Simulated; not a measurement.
# ErAs, PBE: a self-consistent calculation at fixed positions

Program: an electronic-structure code (development build), plane waves with its own PAW datasets. The cell is a slab in vacuum. It was generated, and needn't be a real material.

## Input

Lengths are in Å, energies in eV and positions fractional. Keys for the starting density, mixing and convergence are left out.

```yaml
crystal:
  lattice:
    - [4.029664, 0.0, 0.0]
    - [2.007424, -3.502939, 0.0]
    - [0.0, 0.0, 16.036421]
  atoms:
    - { symbol: Er, position: [0.08107, 0.083523, 0.050615] }
    - { symbol: As, position: [0.757263, 0.738876, 0.157051] }
kpoints:
  mp_grid: { grid: [5, 5, 1], shift: [0.0, 0.5, 0.0] }
magnetization:
  spin_polarized: false
scf:
  occupations: { method: fermi_dirac }
  lower_state_search: "off"
hamiltonian:
  pseudopotentials: { kind: paw }
  xc: pbe
basis:
  ecutwfc: 420
```

## Result

- Free energy: -16942.0869 eV per cell, -8471.0435 eV per atom (its zero depends on the PAW datasets)
- Energy extrapolated to zero smearing: -16941.8059 eV per cell
- Valence electrons: 37
- k-points at the start of the run: 13
- Spin: not polarised

Electrons near each atom are the smooth valence density's integral over a sphere (radii in Å: Er 1.40, As 1.40). The spheres may overlap, only waves up to 11 Å⁻¹ are summed, and the values aren't ionic charges.

| Atom | Electrons |
|---|---|
| Er 1 | 19.96 |
| As 2 | 13.82 |

Long-wave Fourier components of the smooth valence density, as its integral over the cell times exp(-iG·r), in electrons:

| h k l | d, Å | Re | Im |
|---|---|---|---|
| 0 0 1 | 16.036 | 28.6 | -19.2 |
| 0 0 2 | 8.018 | 10.8 | -25.2 |
| 0 0 3 | 5.346 | -2.02 | -17.8 |
| 0 0 4 | 4.009 | -3.27 | -7.95 |
| 0 1 0 | 3.503 | 13.0 | 3.10 |
| 1 0 0 | 3.496 | 14.4 | 3.32 |
| 1 1 0 | 3.490 | -2.95 | -13.9 |
| 0 1 1 | 3.422 | 19.0 | -5.01 |
| 0 1 -1 | 3.422 | 5.90 | 2.23 |
| 1 0 1 | 3.416 | 19.9 | -5.89 |
| 1 0 -1 | 3.416 | 6.63 | 3.52 |
| 1 1 1 | 3.410 | -2.91 | -6.41 |
| 1 1 -1 | 3.410 | 5.97 | -19.5 |
| 0 1 2 | 3.210 | 16.0 | -17.2 |

This state isn't known to be the ground state.
